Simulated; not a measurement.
# Zn4P5Ca4Cu2, r2SCAN: a self-consistent calculation at fixed positions

Program: an electronic-structure code (development build), plane waves with its own PAW datasets. The cell is a crystal's, with a point defect. It was generated, and needn't be a real material.

## Input

Lengths are in Å, energies in eV and positions fractional. Keys for the starting density, mixing and convergence are left out.

```yaml
crystal:
  lattice:
    - [2.034847, 3.515048, 0.001434]
    - [-2.026737, 3.510365, 0.002735]
    - [-0.006898, 0.012762, 21.590421]
  atoms:
    - { symbol: Zn, position: [0.33294, 0.392716, 0.539142] }
    - { symbol: Zn, position: [0.598982, 0.721351, 0.041578] }
    - { symbol: Zn, position: [0.362517, 0.314715, 0.953402] }
    - { symbol: Zn, position: [0.666699, 0.664557, 0.452581] }
    - { symbol: P, position: [0.302302, 0.374828, 0.755727] }
    - { symbol: P, position: [0.735867, 0.625118, 0.237323] }
    - { symbol: Ca, position: [0.006375, 0.017127, 0.663575] }
    - { symbol: Ca, position: [0.020209, 0.988328, 0.153169] }
    - { symbol: Ca, position: [0.026587, 0.006437, 0.826045] }
    - { symbol: Ca, position: [0.988079, 0.013087, 0.354082] }
    - { symbol: P, position: [0.329114, 0.318067, 0.069936] }
    - { symbol: P, position: [0.603869, 0.692794, 0.573566] }
    - { symbol: P, position: [0.674258, 0.643572, 0.926297] }
    - { symbol: Cu, position: [0.343385, 0.326214, 0.243915] }
    - { symbol: Cu, position: [0.606429, 0.698245, 0.746543] }
kpoints:
  mp_grid: { grid: [5, 5, 1], shift: [0.0, 0.0, 0.5] }
magnetization:
  spin_polarized: false
scf:
  occupations: { method: fermi_dirac }
  lower_state_search: "off"
hamiltonian:
  pseudopotentials: { kind: paw }
  xc: r2scan
total_charge: 1
basis:
  ecutwfc: 500
```

## Result

- Free energy: -37665.5778 eV per cell, -2511.0385 eV per atom (its zero depends on the PAW datasets)
- Energy extrapolated to zero smearing: -37665.5120 eV per cell
- Valence electrons: 150
- k-points at the start of the run: 13
- Spin: not polarised

Electrons near each atom are the smooth valence density's integral over a sphere (radii in Å: Zn 1.40, P 1.39, Ca 1.40, Cu 1.40). The spheres may overlap, only waves up to 11 Å⁻¹ are summed, and the values aren't ionic charges.

| Atom | Electrons |
|---|---|
| Zn 1 | 11.29 |
| Zn 2 | 11.43 |
| Zn 3 | 11.34 |
| Zn 4 | 11.00 |
| P 5 | 4.78 |
| P 6 | 4.66 |
| Ca 7 | 8.43 |
| Ca 8 | 8.45 |
| Ca 9 | 8.53 |
| Ca 10 | 8.27 |
| P 11 | 4.69 |
| P 12 | 4.64 |
| P 13 | 4.55 |
| Cu 14 | 18.71 |
| Cu 15 | 18.82 |

Long-wave Fourier components of the smooth valence density, as its integral over the cell times exp(-iG·r), in electrons:

| h k l | d, Å | Re | Im |
|---|---|---|---|
| 0 0 1 | 21.590 | 4.39 | 3.36 |
| 0 0 2 | 10.795 | -13.6 | -4.95 |
| 0 0 3 | 7.197 | -1.96 | -2.60 |
| 0 0 4 | 5.398 | 38.0 | 3.05 |
| 0 0 5 | 4.318 | 4.43 | 4.61 |
| 0 0 6 | 3.598 | -22.8 | -6.57 |
| 1 0 0 | 3.520 | -23.4 | -4.97 |
| 0 1 0 | 3.513 | -11.0 | 4.70 |
| 1 1 0 | 3.513 | -7.39 | -5.04 |
| 1 0 1 | 3.474 | -16.8 | -8.20 |
| 1 0 -1 | 3.474 | 6.71 | -0.63 |
| 0 1 1 | 3.468 | -14.6 | -2.24 |
| 1 1 1 | 3.468 | 15.0 | 5.30 |
| 0 1 -1 | 3.466 | 22.5 | -5.10 |

This state isn't known to be the ground state.
